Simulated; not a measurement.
# P8Si4, a composed functional: a self-consistent calculation at fixed positions

Program: an electronic-structure code (development build), plane waves with its own PAW datasets. The cell is disordered. It was generated, and needn't be a real material.

## Input

Lengths are in Å, energies in eV and positions fractional. Keys for the starting density, mixing and convergence are left out.

```yaml
crystal:
  lattice:
    - [5.376836, 0.585122, 0.049036]
    - [0.126671, 6.049861, -0.552178]
    - [0.876846, -0.545733, 5.801174]
  atoms:
    - { symbol: P, position: [0.891112, 0.197757, 0.579513] }
    - { symbol: P, position: [0.560423, 0.897925, 0.920005] }
    - { symbol: P, position: [0.688814, 0.846413, 0.340177] }
    - { symbol: P, position: [0.974746, 0.981444, 0.031959] }
    - { symbol: P, position: [0.261779, 0.91548, 0.633966] }
    - { symbol: P, position: [0.683442, 0.489892, 0.936613] }
    - { symbol: P, position: [0.930884, 0.662674, 0.638774] }
    - { symbol: P, position: [0.296073, 0.679126, 0.230824] }
    - { symbol: Si, position: [0.942343, 0.410381, 0.245381] }
    - { symbol: Si, position: [0.31279, 0.130233, 0.303378] }
    - { symbol: Si, position: [0.395333, 0.488996, 0.565321] }
    - { symbol: Si, position: [0.312901, 0.276866, 0.902228] }
kpoints:
  mp_grid: { grid: [4, 3, 3], shift: [0.0, 0.5, 0.0] }
magnetization:
  spin_polarized: false
scf:
  occupations: { method: fermi_dirac }
  lower_state_search: "off"
hamiltonian:
  pseudopotentials: { kind: paw }
  xc:
    exchange: { pbe: { weight: 1.0, kappa: 1.099, mu: 0.1221 } }
    correlation: lda
basis:
  ecutwfc: 420
```

## Result

- Free energy: -8552.2658 eV per cell, -712.6888 eV per atom (its zero depends on the PAW datasets)
- Energy extrapolated to zero smearing: -8552.1727 eV per cell
- Valence electrons: 56
- k-points at the start of the run: 19
- Spin: not polarised

Electrons near each atom are the smooth valence density's integral over a sphere (radii in Å: P 1.39, Si 1.40). The spheres may overlap, only waves up to 11 Å⁻¹ are summed, and the values aren't ionic charges.

| Atom | Electrons |
|---|---|
| P 1 | 4.42 |
| P 2 | 4.62 |
| P 3 | 4.46 |
| P 4 | 4.44 |
| P 5 | 4.76 |
| P 6 | 4.58 |
| P 7 | 4.58 |
| P 8 | 4.55 |
| Si 9 | 3.37 |
| Si 10 | 3.47 |
| Si 11 | 3.28 |
| Si 12 | 3.35 |

Long-wave Fourier components of the smooth valence density, as its integral over the cell times exp(-iG·r), in electrons:

| h k l | d, Å | Re | Im |
|---|---|---|---|
| 0 1 0 | 5.904 | 2.29 | 3.95 |
| 0 0 1 | 5.709 | -0.47 | 0.37 |
| 1 0 0 | 5.283 | 0.51 | -0.33 |
| 0 1 -1 | 4.591 | -0.21 | -0.34 |
| 1 1 0 | 4.288 | -0.65 | -3.93 |
| 1 0 1 | 4.265 | -3.67 | 1.98 |
| 0 1 1 | 3.745 | 1.49 | -0.53 |
| 1 -1 0 | 3.660 | 1.04 | 0.88 |
| 1 0 -1 | 3.580 | -1.19 | 1.34 |
| 1 -1 1 | 3.495 | 6.67 | -0.23 |
| 1 1 -1 | 3.437 | -0.63 | -1.20 |
| 1 1 1 | 3.421 | 0.50 | 0.14 |
| 0 2 0 | 2.952 | 1.21 | 1.75 |
| 0 2 -1 | 2.868 | 3.55 | 1.26 |

This state isn't known to be the ground state.
